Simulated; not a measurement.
# SrGaHSi, PBE: a self-consistent calculation at fixed positions

Program: an electronic-structure code (development build), plane waves with its own PAW datasets. The cell matches entry 4124020 of the Crystallography Open Database, at 1.004 times its volume per atom.

## Input

Lengths are in Å, energies in eV and positions fractional. Keys for the starting density, mixing and convergence are left out.

```yaml
crystal:
  lattice:
    - [2.096804, 3.631771, 0.0]
    - [-2.096804, 3.631771, 0.0]
    - [0.0, 0.0, 5.00908]
  atoms:
    - { symbol: Sr, position: [0.0, 0.0, 0.0] }
    - { symbol: Ga, position: [0.6667, 0.6666, 0.5494] }
    - { symbol: H, position: [0.6667, 0.6666, 0.9031] }
    - { symbol: Si, position: [0.3333, 0.3334, 0.4444] }
kpoints:
  mp_grid: { grid: [5, 5, 4], shift: [0.0, 0.0, 0.5] }
magnetization:
  spin_polarized: false
scf:
  occupations: { method: fermi_dirac }
  lower_state_search: "off"
hamiltonian:
  pseudopotentials: { kind: paw }
  xc: pbe
basis:
  ecutwfc: 420
```

## Result

- Free energy: -7980.5510 eV per cell, -1995.1378 eV per atom (its zero depends on the PAW datasets)
- Energy extrapolated to zero smearing: -7980.5499 eV per cell
- Valence electrons: 28
- k-points at the start of the run: 30
- Spin: not polarised

Electrons near each atom are the smooth valence density's integral over a sphere (radii in Å: Sr 1.40, Ga 1.40, H 0.66, Si 1.40). The spheres may overlap, only waves up to 11 Å⁻¹ are summed, and the values aren't ionic charges.

| Atom | Electrons |
|---|---|
| Sr 1 | 8.03 |
| Ga 2 | 12.23 |
| H 3 | 0.68 |
| Si 4 | 3.33 |

Long-wave Fourier components of the smooth valence density, as its integral over the cell times exp(-iG·r), in electrons:

| h k l | d, Å | Re | Im |
|---|---|---|---|
| 0 0 1 | 5.009 | -5.17 | 3.01 |
| 0 1 0 | 3.632 | -0.68 | 7.81 |
| 1 0 0 | 3.632 | -0.68 | 7.81 |
| 1 1 0 | 3.632 | -0.68 | -7.81 |
| 0 1 1 | 2.940 | 5.91 | -7.45 |
| 0 1 -1 | 2.940 | 12.0 | -4.68 |
| 1 0 1 | 2.940 | 5.90 | -7.45 |
| 1 0 -1 | 2.940 | 12.0 | -4.69 |
| 1 1 1 | 2.940 | 12.0 | 4.69 |
| 1 1 -1 | 2.940 | 5.90 | 7.45 |
| 0 0 2 | 2.505 | 10.8 | -3.86 |
| 1 -1 0 | 2.097 | 10.3 | 0.00 |
| 1 2 0 | 2.097 | 10.3 | 0.00 |
| 2 1 0 | 2.097 | 10.3 | 0.00 |

This state isn't known to be the ground state.
